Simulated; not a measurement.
# B2FeO6, PBE +U: a self-consistent calculation at fixed positions

Program: an electronic-structure code (development build), plane waves with its own PAW datasets. The cell is a crystal's, with a point defect. It was generated, and needn't be a real material.

## Input

Lengths are in Å, energies in eV and positions fractional. Keys for the starting density, mixing and convergence are left out.

```yaml
crystal:
  lattice:
    - [2.259929, 4.037728, 0.010504]
    - [-2.380306, 4.107228, -0.00459]
    - [0.055889, -2.711419, 4.780433]
  atoms:
    - { symbol: B, position: [0.215786, 0.286831, 0.732849] }
    - { symbol: B, position: [0.744735, 0.72307, 0.236799] }
    - { symbol: Fe, position: [0.491838, 0.524593, 0.511981], spin: 4.0 }
    - { symbol: O, position: [0.566331, 0.937973, 0.748837] }
    - { symbol: O, position: [0.297203, 0.517181, 0.771964] }
    - { symbol: O, position: [0.975622, 0.23938, 0.743126] }
    - { symbol: O, position: [0.458184, 0.076626, 0.252529] }
    - { symbol: O, position: [0.780473, 0.468517, 0.280245] }
    - { symbol: O, position: [0.040135, 0.762315, 0.234934] }
kpoints:
  mp_grid: { grid: [5, 5, 4], shift: [0.0, 0.0, 0.0] }
magnetization:
  spin_polarized: true
scf:
  occupations: { method: methfessel_paxton, width: 0.0403 }
hamiltonian:
  pseudopotentials: { kind: paw }
  xc: pbe
  hubbard:
    projectors: all-electron-ortho-atomic
    sites: [{ species: Fe, l: d, u_eff: 5.39 }]
basis:
  ecutwfc: 420
```

## Result

- Free energy: -8188.9207 eV per cell, -909.8801 eV per atom (its zero depends on the PAW datasets)
- Energy extrapolated to zero smearing: -8188.9208 eV per cell
- Valence electrons: 58
- k-points at the start of the run: 51
- Spin: collinear
- Total spin moment of the cell: about 2.0 μB

Electrons near each atom are the smooth valence density's integral over a sphere (radii in Å: B 1.15, Fe 1.40, O 0.95). The spheres may overlap, only waves up to 11 Å⁻¹ are summed, and the values aren't ionic charges. The spin moments are the program's own, from other spheres that don't overlap.

| Atom | Electrons | Spin moment, μB |
|---|---|---|
| B 1 | 5.76 | 0.01 |
| B 2 | 5.08 | 0.01 |
| Fe 3 | 15.55 | 3.73 |
| O 4 | 5.51 | -0.46 |
| O 5 | 5.91 | -0.09 |
| O 6 | 5.83 | -0.14 |
| O 7 | 5.57 | -0.39 |
| O 8 | 5.89 | -0.08 |
| O 9 | 5.59 | -0.35 |

Eigenvalues of the Hubbard occupation matrices (spin up; spin down):

- Fe 3 3d: 0.93 0.97 0.99 0.99 1.00; 0.07 0.08 0.09 0.29 0.33

Long-wave Fourier components of the smooth valence density, as its integral over the cell times exp(-iG·r), in electrons:

| h k l | d, Å | Re | Im |
|---|---|---|---|
| 0 0 1 | 4.782 | -13.4 | 1.11 |
| 0 1 0 | 3.922 | -13.2 | 0.99 |
| 1 1 -1 | 3.915 | -12.5 | 1.28 |
| 1 0 0 | 3.841 | -12.0 | -0.23 |
| 0 1 -1 | 3.556 | 5.20 | 0.30 |
| 1 1 0 | 3.543 | 4.16 | -0.92 |
| 1 0 -1 | 3.471 | 4.78 | 1.57 |
| 1 1 -2 | 2.689 | 15.8 | -0.29 |
| 0 1 1 | 2.688 | 15.7 | -1.50 |
| 1 0 1 | 2.673 | 15.9 | -2.88 |
| 0 0 2 | 2.391 | -13.7 | -0.27 |
| 1 2 -1 | 2.373 | -2.35 | -0.86 |
| 0 1 -2 | 2.353 | -9.73 | 3.04 |
| 1 1 1 | 2.347 | -8.39 | 4.24 |

This state isn't known to be the ground state.
